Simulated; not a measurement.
# F4Cs2Ag, PBE: a self-consistent calculation at fixed positions

Program: an electronic-structure code (development build), plane waves with its own PAW datasets. The cell is a slab in vacuum. It was generated, and needn't be a real material.

## Input

Lengths are in Å, energies in eV and positions fractional. Keys for the starting density, mixing and convergence are left out.

```yaml
crystal:
  lattice:
    - [7.827508, 0.0, 0.0]
    - [1.349351, 4.264075, 0.0]
    - [0.0, 0.0, 12.080275]
  atoms:
    - { symbol: F, position: [0.863383, 0.048634, 0.330633] }
    - { symbol: F, position: [0.398782, 0.732907, 0.222751] }
    - { symbol: Cs, position: [0.292145, 0.336841, 0.037975] }
    - { symbol: Cs, position: [0.78962, 0.601993, 0.140343] }
    - { symbol: F, position: [0.117881, 0.453636, 0.27115] }
    - { symbol: F, position: [0.049061, 0.968005, 0.093568] }
    - { symbol: Ag, position: [0.130499, 0.91093, 0.284723] }
kpoints:
  mp_grid: { grid: [3, 4, 1], shift: [0.5, 0.5, 0.0] }
magnetization:
  spin_polarized: false
scf:
  occupations: { method: fermi_dirac }
  lower_state_search: "off"
hamiltonian:
  pseudopotentials: { kind: paw }
  xc: pbe
basis:
  ecutwfc: 420
```

## Result

- Free energy: -22167.4718 eV per cell, -3166.7817 eV per atom (its zero depends on the PAW datasets)
- Energy extrapolated to zero smearing: -22167.4555 eV per cell
- Valence electrons: 65
- k-points at the start of the run: 6
- Spin: not polarised

Electrons near each atom are the smooth valence density's integral over a sphere (radii in Å: F 0.96, Cs 1.40, Ag 1.40). The spheres may overlap, only waves up to 11 Å⁻¹ are summed, and the values aren't ionic charges.

| Atom | Electrons |
|---|---|
| F 1 | 6.61 |
| F 2 | 6.63 |
| Cs 3 | 6.68 |
| Cs 4 | 6.68 |
| F 5 | 6.63 |
| F 6 | 6.66 |
| Ag 7 | 17.92 |

Long-wave Fourier components of the smooth valence density, as its integral over the cell times exp(-iG·r), in electrons:

| h k l | d, Å | Re | Im |
|---|---|---|---|
| 0 0 1 | 12.080 | 11.7 | -50.2 |
| 1 0 0 | 7.463 | 22.5 | -18.3 |
| 1 0 1 | 6.349 | -15.2 | -23.0 |
| 1 0 -1 | 6.349 | 12.4 | 15.3 |
| 0 0 2 | 6.040 | -24.4 | -3.46 |
| 1 0 2 | 4.695 | -9.15 | 13.8 |
| 1 0 -2 | 4.695 | -12.0 | 4.46 |
| 1 1 0 | 4.304 | 17.7 | -2.73 |
| 0 1 0 | 4.264 | 11.8 | 10.6 |
| 1 1 1 | 4.054 | -9.09 | -18.2 |
| 1 1 -1 | 4.054 | 0.15 | 16.0 |
| 0 0 3 | 4.027 | 12.8 | 11.5 |
| 0 1 1 | 4.021 | 7.79 | -11.3 |
| 0 1 -1 | 4.021 | -16.8 | 10.2 |

This state isn't known to be the ground state.
